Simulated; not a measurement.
# Ca4Se4, a composed functional: a self-consistent calculation at fixed positions

Program: an electronic-structure code (development build), plane waves with its own PAW datasets. The cell is a crystal's, with a point defect. It was generated, and needn't be a real material.

## Input

Lengths are in Å, energies in eV and positions fractional. Keys for the starting density, mixing and convergence are left out.

```yaml
crystal:
  lattice:
    - [-2.999175, 3.262806, 6.001051]
    - [2.980047, -3.15388, 5.937023]
    - [2.708533, 2.927264, 0.02245]
  atoms:
    - { symbol: Ca, position: [0.977101, 0.031785, 0.978399] }
    - { symbol: Ca, position: [0.00029, 0.516241, 0.486036] }
    - { symbol: Se, position: [0.498995, 0.987691, 0.514229] }
    - { symbol: Ca, position: [0.498023, 0.48455, 0.01838] }
    - { symbol: Se, position: [0.229712, 0.240283, 0.96954] }
    - { symbol: Se, position: [0.245799, 0.745492, 0.513051] }
    - { symbol: Ca, position: [0.741365, 0.2353, 0.539411] }
    - { symbol: Se, position: [0.731728, 0.764371, 0.048392] }
kpoints:
  mp_grid: { grid: [3, 3, 5], shift: [0.0, 0.0, 0.5] }
magnetization:
  spin_polarized: false
scf:
  occupations: { method: fermi_dirac }
  lower_state_search: "off"
hamiltonian:
  pseudopotentials: { kind: paw }
  xc: { exchange: { pbe: 0.73, b88: 0.27 }, correlation: pbe }
basis:
  ecutwfc: 420
```

## Result

- Free energy: -29164.6728 eV per cell, -3645.5841 eV per atom (its zero depends on the PAW datasets)
- Energy extrapolated to zero smearing: -29164.5915 eV per cell
- Valence electrons: 104
- k-points at the start of the run: 23
- Spin: not polarised

Electrons near each atom are the smooth valence density's integral over a sphere (radii in Å: Ca 1.40, Se 1.40). The spheres may overlap, only waves up to 11 Å⁻¹ are summed, and the values aren't ionic charges.

| Atom | Electrons |
|---|---|
| Ca 1 | 8.58 |
| Ca 2 | 8.47 |
| Se 3 | 14.78 |
| Ca 4 | 8.50 |
| Se 5 | 14.98 |
| Se 6 | 15.03 |
| Ca 7 | 8.69 |
| Se 8 | 14.97 |

Long-wave Fourier components of the smooth valence density, as its integral over the cell times exp(-iG·r), in electrons:

| h k l | d, Å | Re | Im |
|---|---|---|---|
| 1 0 0 | 7.103 | -6.07 | -5.21 |
| 0 1 0 | 7.007 | 8.60 | 5.64 |
| 1 1 0 | 5.968 | -12.0 | -0.96 |
| 1 -1 0 | 4.373 | -0.81 | 5.90 |
| 0 0 1 | 3.977 | -0.45 | 1.92 |
| 2 1 0 | 3.641 | 3.28 | -4.81 |
| 1 2 0 | 3.602 | -9.02 | -0.59 |
| 1 0 1 | 3.572 | 11.0 | 7.23 |
| 2 0 0 | 3.552 | -11.1 | -5.17 |
| 0 1 -1 | 3.541 | -10.7 | -12.9 |
| 0 2 0 | 3.504 | -12.1 | -1.98 |
| 0 1 1 | 3.382 | 2.10 | -6.49 |
| 1 0 -1 | 3.376 | 0.64 | 5.86 |
| 1 1 1 | 3.325 | -9.80 | -0.09 |

This state isn't known to be the ground state.
